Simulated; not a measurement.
# Be8Sb2, a composed functional: a self-consistent calculation at fixed positions

Program: an electronic-structure code (development build), plane waves with its own PAW datasets. The cell is a crystal's, with a point defect. It was generated, and needn't be a real material.

## Input

Lengths are in Å, energies in eV and positions fractional. Keys for the starting density, mixing and convergence are left out.

```yaml
crystal:
  lattice:
    - [3.866075, -0.006762, 0.023759]
    - [-0.006762, 3.940645, -0.017085]
    - [0.049719, -0.035753, 8.1445]
  atoms:
    - { symbol: Be, position: [0.02167, 0.014474, 0.998326] }
    - { symbol: Be, position: [0.519963, 0.489925, 0.998554] }
    - { symbol: Be, position: [0.976832, 0.487362, 0.496398] }
    - { symbol: Be, position: [0.51085, 0.974712, 0.541045] }
    - { symbol: Sb, position: [0.042999, 0.5288, 0.15748] }
    - { symbol: Be, position: [0.529438, 0.972739, 0.846083] }
    - { symbol: Be, position: [0.001605, 0.053213, 0.319511] }
    - { symbol: Be, position: [0.519203, 0.517882, 0.311203] }
    - { symbol: Sb, position: [0.494728, 0.497668, 0.695106] }
    - { symbol: Be, position: [0.023461, 0.000674, 0.691691] }
kpoints:
  mp_grid: { grid: [5, 5, 3], shift: [0.0, 0.0, 0.0] }
magnetization:
  spin_polarized: false
scf:
  occupations: { method: fermi_dirac, width: 0.0706 }
  lower_state_search: "off"
hamiltonian:
  pseudopotentials: { kind: paw }
  xc: { exchange: { b88: 0.58, rpw86: 0.42 }, correlation: pbesol }
basis:
  ecutwfc: 420
```

## Result

- Free energy: -13799.7526 eV per cell, -1379.9753 eV per atom (its zero depends on the PAW datasets)
- Energy extrapolated to zero smearing: -13799.7262 eV per cell
- Valence electrons: 46
- k-points at the start of the run: 38
- Spin: not polarised

Electrons near each atom are the smooth valence density's integral over a sphere (radii in Å: Be 1.31, Sb 1.40). The spheres may overlap, only waves up to 11 Å⁻¹ are summed, and the values aren't ionic charges.

| Atom | Electrons |
|---|---|
| Be 1 | 1.98 |
| Be 2 | 2.12 |
| Be 3 | 1.93 |
| Be 4 | 2.04 |
| Sb 5 | 13.72 |
| Be 6 | 2.32 |
| Be 7 | 1.91 |
| Be 8 | 2.03 |
| Sb 9 | 13.55 |
| Be 10 | 1.92 |

Long-wave Fourier components of the smooth valence density, as its integral over the cell times exp(-iG·r), in electrons:

| h k l | d, Å | Re | Im |
|---|---|---|---|
| 0 0 1 | 8.144 | 1.98 | 1.77 |
| 0 0 2 | 4.072 | -11.2 | -15.5 |
| 0 1 0 | 3.941 | -19.3 | 1.66 |
| 1 0 0 | 3.866 | -0.45 | -2.83 |
| 0 1 -1 | 3.559 | -3.11 | 0.40 |
| 0 1 1 | 3.535 | -0.49 | 1.70 |
| 1 0 1 | 3.509 | 5.95 | -19.1 |
| 1 0 -1 | 3.476 | 9.63 | 16.0 |
| 0 1 -2 | 2.844 | 7.91 | -13.6 |
| 1 0 2 | 2.821 | 0.74 | -1.42 |
| 0 1 2 | 2.820 | 10.7 | 12.4 |
| 1 0 -2 | 2.787 | 5.61 | 3.75 |
| 1 -1 0 | 2.764 | 0.92 | 1.18 |
| 1 1 0 | 2.755 | 1.64 | 3.33 |

This state isn't known to be the ground state.
